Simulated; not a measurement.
# Au2H2O6, a composed functional: a self-consistent calculation at fixed positions

Program: an electronic-structure code (development build), plane waves with its own PAW datasets. The cell is a known structure type with other elements put in, at an estimated volume. It was generated, and needn't be a real material.

## Input

Lengths are in Å, energies in eV and positions fractional. Keys for the starting density, mixing and convergence are left out.

```yaml
crystal:
  lattice:
    - [4.876243, 0.0, 0.0]
    - [-2.438121, 4.222951, 0.0]
    - [-2.438121, 1.407647, 5.19342]
  atoms:
    - { symbol: Au, position: [0.0, 0.0, 0.0] }
    - { symbol: Au, position: [0.5, 0.5, 0.5] }
    - { symbol: H, position: [0.25, 0.75, 0.75] }
    - { symbol: H, position: [0.75, 0.25, 0.25] }
    - { symbol: O, position: [0.9701, 0.4701, 0.75] }
    - { symbol: O, position: [0.5299, 0.75, 0.75] }
    - { symbol: O, position: [0.25, 0.0299, 0.75] }
    - { symbol: O, position: [0.0299, 0.5299, 0.25] }
    - { symbol: O, position: [0.4701, 0.25, 0.25] }
    - { symbol: O, position: [0.75, 0.9701, 0.25] }
kpoints:
  mp_grid: { grid: [5, 5, 4], shift: [0.5, 0.5, 0.5] }
magnetization:
  spin_polarized: false
scf:
  occupations: { method: fermi_dirac, width: 0.113 }
  lower_state_search: "off"
hamiltonian:
  pseudopotentials: { kind: paw }
  xc:
    exchange: { pbe: { weight: 1.0, kappa: 1.249, mu: 0.118 } }
    correlation: lyp
basis:
  ecutwfc: 420
```

## Result

- Free energy: -29316.8856 eV per cell, -2931.6886 eV per atom (its zero depends on the PAW datasets)
- Energy extrapolated to zero smearing: -29316.7645 eV per cell
- Valence electrons: 76
- k-points at the start of the run: 30
- Spin: not polarised

Electrons near each atom are the smooth valence density's integral over a sphere (radii in Å: Au 1.40, H 0.66, O 0.95). The spheres may overlap, only waves up to 11 Å⁻¹ are summed, and the values aren't ionic charges.

| Atom | Electrons |
|---|---|
| Au 1 | 17.61 |
| Au 2 | 17.61 |
| H 3 | 0.64 |
| H 4 | 0.64 |
| O 5 | 5.45 |
| O 6 | 5.45 |
| O 7 | 5.45 |
| O 8 | 5.45 |
| O 9 | 5.45 |
| O 10 | 5.45 |

Long-wave Fourier components of the smooth valence density, as its integral over the cell times exp(-iG·r), in electrons:

| h k l | d, Å | Re | Im |
|---|---|---|---|
| 0 1 1 | 3.712 | 19.4 | 0.00 |
| 1 0 -1 | 3.712 | 19.4 | 0.00 |
| 1 -1 0 | 3.712 | 19.4 | 0.00 |
| 0 1 -1 | 2.863 | 28.1 | 0.00 |
| 1 0 1 | 2.863 | 28.1 | 0.00 |
| 1 -1 -2 | 2.863 | 28.1 | 0.00 |
| 0 0 2 | 2.597 | -4.06 | 0.00 |
| 1 -2 -1 | 2.438 | 9.78 | 0.00 |
| 2 -1 -1 | 2.438 | 9.78 | 0.00 |
| 1 1 0 | 2.438 | 9.78 | 0.00 |
| 1 1 1 | 2.207 | 15.4 | 0.00 |
| 1 1 -1 | 2.207 | -15.4 | 0.00 |
| 1 -2 0 | 2.207 | 15.4 | 0.00 |
| 1 -2 -2 | 2.207 | -15.4 | 0.00 |

This state isn't known to be the ground state.
